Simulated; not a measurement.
# F12Te2Hf2, PBE: a self-consistent calculation at fixed positions

Program: an electronic-structure code (development build), plane waves with its own PAW datasets. The cell is a slab in vacuum. It was generated, and needn't be a real material.

## Input

Lengths are in Å, energies in eV and positions fractional. Keys for the starting density, mixing and convergence are left out.

```yaml
crystal:
  lattice:
    - [5.961437, 0.0, 0.0]
    - [3.044677, 5.168338, 0.0]
    - [0.0, 0.0, 26.13131605]
  atoms:
    - { symbol: F, position: [0.381314, 0.36364, 0.38258573] }
    - { symbol: F, position: [0.711606, 0.711199, 0.57382177] }
    - { symbol: F, position: [0.040825, 0.041484, 0.47446104] }
    - { symbol: F, position: [0.357107, 0.398109, 0.66488384] }
    - { symbol: F, position: [0.036188, 0.541659, 0.47592361] }
    - { symbol: F, position: [0.364148, 0.884759, 0.66418645] }
    - { symbol: F, position: [0.367502, 0.882824, 0.38377879] }
    - { symbol: F, position: [0.698104, 0.218668, 0.57127252] }
    - { symbol: F, position: [0.534007, 0.051855, 0.47601896] }
    - { symbol: F, position: [0.850784, 0.392213, 0.66002727] }
    - { symbol: F, position: [0.880271, 0.370356, 0.38421063] }
    - { symbol: F, position: [0.187019, 0.714995, 0.57201247] }
    - { symbol: Te, position: [0.531252, 0.558048, 0.33511616] }
    - { symbol: Te, position: [0.866464, 0.880576, 0.52169263] }
    - { symbol: Hf, position: [0.210142, 0.212045, 0.43092054] }
    - { symbol: Hf, position: [0.534439, 0.551974, 0.61694777] }
kpoints:
  mp_grid: { grid: [4, 4, 1], shift: [0.0, 0.0, 0.0] }
magnetization:
  spin_polarized: false
scf:
  occupations: { method: fermi_dirac }
hamiltonian:
  pseudopotentials: { kind: paw }
  xc: pbe
basis:
  ecutwfc: 420
efield:
  axis: 3
  dipole_correction: true
```

## Result

- Free energy: -55106.7557 eV per cell, -3444.1722 eV per atom (its zero depends on the PAW datasets)
- Energy extrapolated to zero smearing: -55106.5666 eV per cell
- Valence electrons: 168
- k-points at the start of the run: 10
- Spin: not polarised

Electrons near each atom are the smooth valence density's integral over a sphere (radii in Å: F 0.96, Te 1.40, Hf 1.40). The spheres may overlap, only waves up to 11 Å⁻¹ are summed, and the values aren't ionic charges.

| Atom | Electrons |
|---|---|
| F 1 | 6.71 |
| F 2 | 6.72 |
| F 3 | 6.74 |
| F 4 | 6.60 |
| F 5 | 6.75 |
| F 6 | 6.61 |
| F 7 | 6.72 |
| F 8 | 6.72 |
| F 9 | 6.77 |
| F 10 | 6.66 |
| F 11 | 6.71 |
| F 12 | 6.72 |
| Te 13 | 13.98 |
| Te 14 | 13.96 |
| Hf 15 | 24.10 |
| Hf 16 | 24.10 |

Long-wave Fourier components of the smooth valence density, as its integral over the cell times exp(-iG·r), in electrons:

| h k l | d, Å | Re | Im |
|---|---|---|---|
| 0 0 1 | 26.131 | -132 | 4.99 |
| 0 0 2 | 13.066 | 50.8 | -4.38 |
| 0 0 3 | 8.710 | 19.7 | -2.97 |
| 0 0 4 | 6.533 | -42.1 | 12.4 |
| 0 0 5 | 5.226 | 23.1 | -16.8 |
| 1 1 0 | 5.192 | 9.84 | -21.7 |
| 0 1 0 | 5.168 | -23.2 | -5.84 |
| 1 0 0 | 5.136 | -23.7 | -9.48 |
| 1 1 1 | 5.092 | -5.17 | 25.1 |
| 1 1 -1 | 5.092 | 3.46 | -4.38 |
| 0 1 1 | 5.070 | -5.39 | -2.53 |
| 0 1 -1 | 5.070 | 23.1 | 13.7 |
| 1 0 1 | 5.040 | -4.00 | -0.15 |
| 1 0 -1 | 5.040 | 22.3 | 14.0 |

This state isn't known to be the ground state.
